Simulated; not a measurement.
# K2NbF6, PBE +U: a self-consistent calculation at fixed positions

Program: an electronic-structure code (development build), plane waves with its own PAW datasets. The cell is a known structure type with other elements put in, then strained and with its atoms displaced. It was generated, and needn't be a real material.

## Input

Lengths are in Å, energies in eV and positions fractional. Keys for the starting density, mixing and convergence are left out.

```yaml
crystal:
  lattice:
    - [3.245807, 5.642205, -0.024823]
    - [-3.39042, 5.725697, 0.052855]
    - [-0.044441, 0.009259, 3.758555]
  atoms:
    - { symbol: K, position: [0.290933, 0.35637, 0.527274] }
    - { symbol: K, position: [0.66804, 0.656579, 0.536267] }
    - { symbol: Nb, position: [0.967425, 0.016406, 0.947524] }
    - { symbol: F, position: [0.248967, 0.750299, 0.533905] }
    - { symbol: F, position: [0.780042, 0.013708, 0.517858] }
    - { symbol: F, position: [0.073134, 0.179269, 0.455509] }
    - { symbol: F, position: [0.681663, 0.356562, 0.041977] }
    - { symbol: F, position: [0.358452, 0.998023, 0.921579] }
    - { symbol: F, position: [0.992808, 0.65108, 0.004723] }
kpoints:
  mp_grid: { grid: [3, 3, 5], shift: [0.5, 0.0, 0.0] }
magnetization:
  spin_polarized: true
  magnetic_field: -85.66
scf:
  occupations: { method: fermi_dirac }
hamiltonian:
  pseudopotentials: { kind: paw }
  xc: pbe
  hubbard:
    projectors: all-electron-ortho-atomic
    sites: [{ species: Nb, l: d, u_eff: 3.26 }]
basis:
  ecutwfc: 420
```

## Result

- Free energy: -12481.9983 eV per cell, -1386.8887 eV per atom (its zero depends on the PAW datasets)
- Energy extrapolated to zero smearing: -12481.9983 eV per cell
- Valence electrons: 73
- k-points at the start of the run: 23
- Spin: collinear
- Total spin moment of the cell: about -1.0 μB

Electrons near each atom are the smooth valence density's integral over a sphere (radii in Å: K 1.40, Nb 1.40, F 0.96). The spheres may overlap, only waves up to 11 Å⁻¹ are summed, and the values aren't ionic charges. The spin moments are the program's own, from other spheres that don't overlap.

| Atom | Electrons | Spin moment, μB |
|---|---|---|
| K 1 | 7.92 | 0.00 |
| K 2 | 7.86 | 0.00 |
| Nb 3 | 10.63 | -0.55 |
| F 4 | 6.67 | 0.00 |
| F 5 | 6.71 | -0.01 |
| F 6 | 6.68 | 0.01 |
| F 7 | 6.67 | 0.01 |
| F 8 | 6.65 | -0.01 |
| F 9 | 6.65 | 0.01 |

Eigenvalues of the Hubbard occupation matrices (spin up; spin down):

- Nb 3 4d: 0.12 0.17 0.17 0.19 0.22; 0.19 0.20 0.22 0.25 0.97

Long-wave Fourier components of the smooth valence density, as its integral over the cell times exp(-iG·r), in electrons:

| h k l | d, Å | Re | Im |
|---|---|---|---|
| 0 1 0 | 5.793 | 9.56 | -0.23 |
| 1 1 0 | 5.683 | 8.76 | -1.55 |
| 1 0 0 | 5.667 | 11.2 | -0.74 |
| 0 0 1 | 3.758 | -4.86 | 6.41 |
| 1 2 0 | 3.326 | 5.15 | -4.56 |
| 1 -1 0 | 3.317 | 7.14 | -1.31 |
| 2 1 0 | 3.255 | 3.49 | 11.8 |
| 0 1 1 | 3.186 | -0.60 | 4.08 |
| 1 0 -1 | 3.158 | 1.84 | 6.85 |
| 1 1 1 | 3.141 | 3.36 | -0.11 |
| 1 1 -1 | 3.128 | 3.72 | 0.78 |
| 0 1 -1 | 3.120 | 6.52 | -5.23 |
| 1 0 1 | 3.107 | 6.99 | 4.41 |
| 0 2 0 | 2.896 | 1.98 | -5.91 |

This state isn't known to be the ground state.
